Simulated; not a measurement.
# Ba2Er3Co2O10, r2SCAN: a self-consistent calculation at fixed positions

Program: an electronic-structure code (development build), plane waves with its own PAW datasets. The cell is a crystal's, with a point defect. It was generated, and needn't be a real material.

## Input

Lengths are in Å, energies in eV and positions fractional. Keys for the starting density, mixing and convergence are left out.

```yaml
crystal:
  lattice:
    - [-0.190859, 5.881462, 0.049403]
    - [7.602748, -0.247025, 0.014923]
    - [1.793847, 2.830082, -5.689872]
  atoms:
    - { symbol: Ba, position: [0.991923, 0.990666, 0.021951] }
    - { symbol: Ba, position: [0.981177, 0.5136, 0.002668] }
    - { symbol: Er, position: [0.669034, 0.082175, 0.607817], spin: 3.0 }
    - { symbol: Er, position: [0.723483, 0.607814, 0.595973], spin: -3.0 }
    - { symbol: Er, position: [0.275022, 0.898712, 0.441471], spin: 3.0 }
    - { symbol: Co, position: [0.518954, 0.238011, 0.986388], spin: 3.0 }
    - { symbol: Co, position: [0.486317, 0.734821, 0.988143], spin: -3.0 }
    - { symbol: O, position: [0.502111, 0.004272, 0.00156] }
    - { symbol: O, position: [0.486761, 0.484844, 0.02979] }
    - { symbol: O, position: [0.111502, 0.183505, 0.297053] }
    - { symbol: O, position: [0.145886, 0.652629, 0.300442] }
    - { symbol: O, position: [0.608533, 0.158712, 0.287838] }
    - { symbol: O, position: [0.630084, 0.679547, 0.308823] }
    - { symbol: O, position: [0.903572, 0.33529, 0.681697] }
    - { symbol: O, position: [0.836914, 0.811463, 0.725054] }
    - { symbol: O, position: [0.418914, 0.332317, 0.685589] }
    - { symbol: O, position: [0.412715, 0.817809, 0.694084] }
kpoints:
  mp_grid: { grid: [4, 3, 3], shift: [0.0, 0.0, 0.5] }
magnetization:
  spin_polarized: true
scf:
  occupations: { method: fermi_dirac, width: 0.0217 }
hamiltonian:
  pseudopotentials: { kind: paw }
  xc: r2scan
total_charge: 2
basis:
  ecutwfc: 500
```

## Result

- Free energy: -64209.0336 eV per cell, -3777.0020 eV per atom (its zero depends on the PAW datasets)
- Energy extrapolated to zero smearing: -64209.0308 eV per cell
- Valence electrons: 178
- k-points at the start of the run: 19
- Spin: collinear
- Total spin moment of the cell: about 2.0 μB

Electrons near each atom are the smooth valence density's integral over a sphere (radii in Å: Ba 1.40, Er 1.40, Co 1.39, O 0.95). The spheres may overlap, only waves up to 11 Å⁻¹ are summed, and the values aren't ionic charges. The spin moments are the program's own, from other spheres that don't overlap.

| Atom | Electrons | Spin moment, μB |
|---|---|---|
| Ba 1 | 7.30 | 0.01 |
| Ba 2 | 7.29 | 0.00 |
| Er 3 | 19.86 | 2.97 |
| Er 4 | 19.94 | -2.99 |
| Er 5 | 19.79 | 2.94 |
| Co 6 | 16.76 | 2.50 |
| Co 7 | 16.69 | -2.69 |
| O 8 | 5.77 | 0.15 |
| O 9 | 5.60 | -0.21 |
| O 10 | 5.37 | 0.85 |
| O 11 | 5.50 | -0.49 |
| O 12 | 5.60 | 0.20 |
| O 13 | 5.53 | -0.44 |
| O 14 | 5.43 | -0.26 |
| O 15 | 5.74 | -0.07 |
| O 16 | 5.40 | -0.52 |
| O 17 | 5.74 | -0.09 |

Long-wave Fourier components of the smooth valence density, as its integral over the cell times exp(-iG·r), in electrons:

| h k l | d, Å | Re | Im |
|---|---|---|---|
| 0 1 0 | 7.215 | 15.8 | 15.3 |
| 0 0 1 | 5.718 | -6.78 | 15.7 |
| 0 1 1 | 5.366 | -11.4 | -15.7 |
| 1 0 0 | 5.260 | -45.3 | 19.3 |
| 1 0 1 | 5.187 | -43.6 | -19.1 |
| 1 -1 0 | 4.706 | -17.2 | -12.4 |
| 1 1 1 | 4.407 | -3.51 | 6.78 |
| 1 -1 1 | 4.040 | 7.06 | 13.1 |
| 0 1 -1 | 3.926 | -13.1 | -7.26 |
| 1 1 0 | 3.906 | -0.76 | -11.4 |
| 0 2 0 | 3.607 | -13.2 | -18.9 |
| 0 2 1 | 3.597 | -21.6 | 4.84 |
| 1 -1 -1 | 3.329 | 11.7 | 7.93 |
| 1 -2 0 | 3.286 | -19.0 | -5.21 |

This state isn't known to be the ground state. An open f shell has many self-consistent states, and a run often ends in a higher one.
